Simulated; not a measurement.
# Th2Cl8, BLYP with spin-orbit coupling: a self-consistent calculation at fixed positions

Program: an electronic-structure code (development build), plane waves with its own PAW datasets. The cell is strained, with displaced atoms. It was generated, and needn't be a real material.

## Input

Lengths are in Å, energies in eV and positions fractional. Keys for the starting density, mixing and convergence are left out.

```yaml
crystal:
  lattice:
    - [-4.07605, 4.310396, 3.692879]
    - [4.24561, -4.127142, 3.677341]
    - [4.254222, 4.305315, -3.48494]
  atoms:
    - { symbol: Th, position: [0.109332, 0.900704, 0.182734] }
    - { symbol: Th, position: [0.913498, 0.137117, 0.724509] }
    - { symbol: Cl, position: [0.337772, 0.806627, 0.560987] }
    - { symbol: Cl, position: [0.791871, 0.71289, 0.436758] }
    - { symbol: Cl, position: [0.702846, 0.745715, 0.877289] }
    - { symbol: Cl, position: [0.778389, 0.336232, 0.032593] }
    - { symbol: Cl, position: [0.636275, 0.208458, 0.429564] }
    - { symbol: Cl, position: [0.176174, 0.657063, 0.952494] }
    - { symbol: Cl, position: [0.250555, 0.212872, 0.011073] }
    - { symbol: Cl, position: [0.248839, 0.332776, 0.598853] }
kpoints:
  mp_grid: { grid: [3, 3, 3], shift: [0.5, 0.0, 0.0] }
magnetization:
  noncollinear: true
  spin_orbit: true
scf:
  occupations: { method: fermi_dirac }
hamiltonian:
  pseudopotentials: { kind: paw_fr }
  xc: blyp
basis:
  ecutwfc: 420
```

## Result

- Free energy: -35374.8696 eV per cell, -3537.4870 eV per atom (its zero depends on the PAW datasets)
- Energy extrapolated to zero smearing: -35374.8696 eV per cell
- Valence electrons: 80
- k-points at the start of the run: 14
- Spin: spinor wavefunctions, with every site's spin moment under 0.01 μB

Electrons near each atom are the smooth valence density's integral over a sphere (radii in Å: Th 1.40, Cl 1.28). The spheres may overlap, only waves up to 11 Å⁻¹ are summed, and the values aren't ionic charges.

| Atom | Electrons |
|---|---|
| Th 1 | 8.56 |
| Th 2 | 8.54 |
| Cl 3 | 6.18 |
| Cl 4 | 6.23 |
| Cl 5 | 6.26 |
| Cl 6 | 6.22 |
| Cl 7 | 6.24 |
| Cl 8 | 6.45 |
| Cl 9 | 6.41 |
| Cl 10 | 6.27 |

Long-wave Fourier components of the smooth valence density, as its integral over the cell times exp(-iG·r), in electrons:

| h k l | d, Å | Re | Im |
|---|---|---|---|
| 0 0 1 | 6.167 | 2.43 | 5.83 |
| 1 -1 0 | 5.925 | 2.53 | -2.33 |
| 1 0 0 | 5.728 | 9.96 | -1.29 |
| 0 1 0 | 5.686 | 6.32 | -0.88 |
| 0 1 -1 | 5.465 | -6.69 | 2.20 |
| 1 0 -1 | 5.442 | 9.50 | -3.92 |
| 1 -1 1 | 4.301 | -16.5 | -0.70 |
| 1 -1 -1 | 4.244 | 17.4 | -6.80 |
| 1 1 -1 | 3.679 | -0.30 | 0.02 |
| 1 0 1 | 3.540 | 6.50 | -2.01 |
| 0 1 1 | 3.514 | -0.03 | -1.72 |
| 2 -1 0 | 3.390 | 4.17 | 0.30 |
| 1 -2 0 | 3.364 | -2.17 | -1.54 |
| 0 1 -2 | 3.359 | -0.41 | 2.84 |

This state isn't known to be the ground state.
